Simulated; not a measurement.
# ZnWF6La2, B3LYP: a self-consistent calculation at fixed positions

Program: an electronic-structure code (development build), plane waves with its own PAW datasets. The cell is a known structure type with other elements put in, then strained and with its atoms displaced. It was generated, and needn't be a real material.

## Input

Lengths are in Å, energies in eV and positions fractional. Keys for the starting density, mixing and convergence are left out.

```yaml
crystal:
  lattice:
    - [-0.021583, 4.242851, 4.273241]
    - [4.210977, -0.019279, 4.270937]
    - [4.237055, 4.266625, -0.045356]
  atoms:
    - { symbol: Zn, position: [0.500704, 0.491308, 0.49961] }
    - { symbol: W, position: [0.010115, 0.996141, 0.99172] }
    - { symbol: F, position: [0.700647, 0.283961, 0.308401] }
    - { symbol: F, position: [0.278843, 0.670514, 0.295934] }
    - { symbol: F, position: [0.28672, 0.732679, 0.725409] }
    - { symbol: F, position: [0.73196, 0.261185, 0.71172] }
    - { symbol: F, position: [0.280068, 0.263457, 0.728213] }
    - { symbol: F, position: [0.682357, 0.760327, 0.254147] }
    - { symbol: La, position: [0.260695, 0.238968, 0.26644] }
    - { symbol: La, position: [0.73195, 0.77781, 0.736485] }
kpoints:
  mp_grid: { grid: [2, 2, 2], shift: [0, 0, 0] }
magnetization:
  spin_polarized: false
scf:
  occupations: { method: cold, width: 0.0495 }
hamiltonian:
  pseudopotentials: { kind: paw }
  xc: b3lyp
basis:
  ecutwfc: 420
```

## Result

The hybrid ran on the mesh above. Its free energy and density were then corrected to a 4×4×4 mesh, by adding the change that a BLYP run showed between the two meshes.

- Free energy: -31120.2286 eV per cell, -3112.0229 eV per atom (its zero depends on the PAW datasets)
- Valence electrons: 90
- k-points at the start of the run: 8
- Spin: not polarised

Electrons near each atom are the smooth valence density's integral over a sphere (radii in Å: Zn 1.40, W 1.40, F 0.96, La 1.40). The spheres may overlap, only waves up to 11 Å⁻¹ are summed, and the values aren't ionic charges.

| Atom | Electrons |
|---|---|
| Zn 1 | 13.27 |
| W 2 | 12.21 |
| F 3 | 6.86 |
| F 4 | 6.79 |
| F 5 | 6.76 |
| F 6 | 6.77 |
| F 7 | 6.77 |
| F 8 | 6.76 |
| La 9 | 8.06 |
| La 10 | 8.06 |

Long-wave Fourier components of the smooth valence density, as its integral over the cell times exp(-iG·r), in electrons:

| h k l | d, Å | Re | Im |
|---|---|---|---|
| 0 0 1 | 4.961 | -8.34 | 0.84 |
| 1 0 0 | 4.924 | -9.77 | -1.20 |
| 0 1 0 | 4.920 | -3.28 | -1.06 |
| 1 1 1 | 4.891 | -4.95 | -0.86 |
| 1 1 0 | 4.294 | 20.1 | 2.00 |
| 1 0 1 | 4.264 | 20.6 | 1.59 |
| 0 1 1 | 4.235 | 20.8 | 5.96 |
| 0 1 -1 | 3.041 | 14.8 | -0.29 |
| 1 0 -1 | 3.032 | 15.4 | -2.78 |
| 2 1 1 | 3.011 | 15.0 | -4.25 |
| 1 1 2 | 3.006 | 14.5 | 3.13 |
| 1 -1 0 | 3.003 | 14.3 | 2.96 |
| 1 2 1 | 2.998 | 12.8 | 5.83 |
| 1 1 -1 | 2.600 | -4.57 | -2.22 |

This state isn't known to be the ground state.
